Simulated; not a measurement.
# YSi2Pt2, PBE: a self-consistent calculation at fixed positions

Program: an electronic-structure code (development build), plane waves with its own PAW datasets. The cell is strained, with displaced atoms. It was generated, and needn't be a real material.

## Input

Lengths are in Å, energies in eV and positions fractional. Keys for the starting density, mixing and convergence are left out.

```yaml
crystal:
  lattice:
    - [0.01223, 4.328476, 0.000288]
    - [4.27274, 0.01223, -0.042876]
    - [2.19305, 2.170013, -5.05342]
  atoms:
    - { symbol: "Y", position: [0.008671, 0.022767, 0.993473] }
    - { symbol: Si, position: [0.364409, 0.424517, 0.224973] }
    - { symbol: Si, position: [0.598753, 0.641157, 0.737609] }
    - { symbol: Pt, position: [0.803729, 0.257993, 0.499443] }
    - { symbol: Pt, position: [0.21281, 0.792115, 0.469544] }
kpoints:
  mp_grid: { grid: [5, 5, 4], shift: [0.5, 0.5, 0.5] }
magnetization:
  spin_polarized: false
scf:
  occupations: { method: fermi_dirac }
  lower_state_search: "off"
hamiltonian:
  pseudopotentials: { kind: paw }
  xc: pbe
basis:
  ecutwfc: 420
```

## Result

- Free energy: -30170.8848 eV per cell, -6034.1770 eV per atom (its zero depends on the PAW datasets)
- Energy extrapolated to zero smearing: -30170.8429 eV per cell
- Valence electrons: 55
- k-points at the start of the run: 50
- Spin: not polarised

Electrons near each atom are the smooth valence density's integral over a sphere (radii in Å: Y 1.40, Si 1.40, Pt 1.40). The spheres may overlap, only waves up to 11 Å⁻¹ are summed, and the values aren't ionic charges.

| Atom | Electrons |
|---|---|
| Y 1 | 8.75 |
| Si 2 | 3.73 |
| Si 3 | 3.60 |
| Pt 4 | 17.21 |
| Pt 5 | 17.17 |

Long-wave Fourier components of the smooth valence density, as its integral over the cell times exp(-iG·r), in electrons:

| h k l | d, Å | Re | Im |
|---|---|---|---|
| 0 0 1 | 5.031 | -21.3 | -2.54 |
| 1 0 0 | 3.977 | 11.5 | -1.11 |
| 1 0 1 | 3.976 | -5.74 | -1.18 |
| 0 1 1 | 3.961 | 3.90 | -0.45 |
| 0 1 0 | 3.904 | 6.60 | -0.80 |
| 1 1 1 | 3.049 | -13.7 | 1.63 |
| 1 -1 0 | 3.032 | -12.9 | -0.94 |
| 0 1 2 | 2.664 | 3.88 | -0.32 |
| 1 0 -1 | 2.652 | 1.70 | 0.12 |
| 1 0 2 | 2.651 | 13.9 | 1.67 |
| 1 1 2 | 2.624 | 21.8 | -0.78 |
| 1 -1 -1 | 2.614 | 22.3 | 0.31 |
| 0 1 -1 | 2.613 | 1.32 | -0.06 |
| 1 1 0 | 2.591 | 22.3 | -4.68 |

This state isn't known to be the ground state.
